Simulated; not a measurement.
# Fe2Ni6, PBE +U: a self-consistent calculation at fixed positions

Program: an electronic-structure code (development build), plane waves with its own PAW datasets. The cell is a known structure type with other elements put in, at an estimated volume. It was generated, and needn't be a real material.

## Input

Lengths are in Å, energies in eV and positions fractional. Keys for the starting density, mixing and convergence are left out.

```yaml
crystal:
  lattice:
    - [1.74231885, 5.22695556, -3.56645835]
    - [3.48463671, 0.0, 0.0]
    - [-1.74231885, 1.74231786, 3.56645835]
  atoms:
    - { symbol: Fe, position: [0.0, 0.0, 0.0] }
    - { symbol: Fe, position: [0.5, 0.0, 0.5] }
    - { symbol: Ni, position: [0.25, 0.5, 0.25] }
    - { symbol: Ni, position: [0.75, 0.5, 0.75] }
    - { symbol: Ni, position: [0.125, 0.25, 0.625] }
    - { symbol: Ni, position: [0.625, 0.25, 0.125] }
    - { symbol: Ni, position: [0.375, 0.75, 0.875] }
    - { symbol: Ni, position: [0.875, 0.75, 0.375] }
kpoints:
  mp_grid: { grid: [3, 6, 5], shift: [0.5, 0.0, 0.0] }
magnetization:
  spin_polarized: false
scf:
  occupations: { method: cold, width: 0.2289 }
hamiltonian:
  pseudopotentials: { kind: paw }
  xc: pbe
  hubbard:
    projectors: atomic
    sites:
      - { species: Fe, l: d, u_eff: 1.28 }
      - { species: Ni, l: d, u_eff: 2.76 }
basis:
  ecutwfc: 420
```

## Result

- Free energy: -43988.1996 eV per cell, -5498.5250 eV per atom (its zero depends on the PAW datasets)
- Energy extrapolated to zero smearing: -43988.1967 eV per cell
- Valence electrons: 140
- k-points at the start of the run: 46
- Spin: not polarised

Electrons near each atom are the smooth valence density's integral over a sphere (radii in Å: Fe 1.40, Ni 1.38). The spheres may overlap, only waves up to 11 Å⁻¹ are summed, and the values aren't ionic charges.

| Atom | Electrons |
|---|---|
| Fe 1 | 16.03 |
| Fe 2 | 16.03 |
| Ni 3 | 18.10 |
| Ni 4 | 18.10 |
| Ni 5 | 18.07 |
| Ni 6 | 18.07 |
| Ni 7 | 18.07 |
| Ni 8 | 18.07 |

Eigenvalues of the Hubbard occupation matrices (for one spin):

- Fe 1 3d: 0.64 0.64 0.72 0.79 0.82
- Fe 2 3d: 0.64 0.64 0.72 0.79 0.82
- Ni 3 3d: 0.84 0.91 0.91 0.93 0.94
- Ni 4 3d: 0.84 0.91 0.91 0.93 0.94
- Ni 5 3d: 0.87 0.87 0.91 0.93 0.94
- Ni 6 3d: 0.87 0.87 0.91 0.93 0.94
- Ni 7 3d: 0.87 0.87 0.91 0.93 0.94
- Ni 8 3d: 0.87 0.87 0.91 0.93 0.94

Long-wave Fourier components of the smooth valence density, as its integral over the cell times exp(-iG·r), in electrons:

| h k l | d, Å | Re | Im |
|---|---|---|---|
| 1 0 -1 | 3.567 | -4.38 | 0.00 |
| 2 0 0 | 3.131 | -4.43 | 0.00 |
| 0 1 0 | 3.131 | -4.43 | 0.00 |
| 1 1 -1 | 3.131 | -4.43 | 0.00 |
| 1 0 1 | 3.131 | -4.43 | 0.00 |
| 1 -1 1 | 2.464 | -4.38 | 0.00 |
| 2 1 0 | 2.464 | -4.38 | 0.00 |
| 3 1 -1 | 2.027 | 80.4 | 0.00 |
| 2 -1 0 | 2.027 | 80.4 | 0.00 |
| 1 1 1 | 2.027 | 80.4 | 0.00 |
| 0 1 -2 | 2.027 | 80.4 | 0.00 |
| 3 0 -1 | 1.964 | -4.21 | 0.00 |
| 1 -1 -1 | 1.964 | -4.20 | 0.00 |
| 2 1 -2 | 1.964 | -4.21 | 0.00 |

This state isn't known to be the ground state.
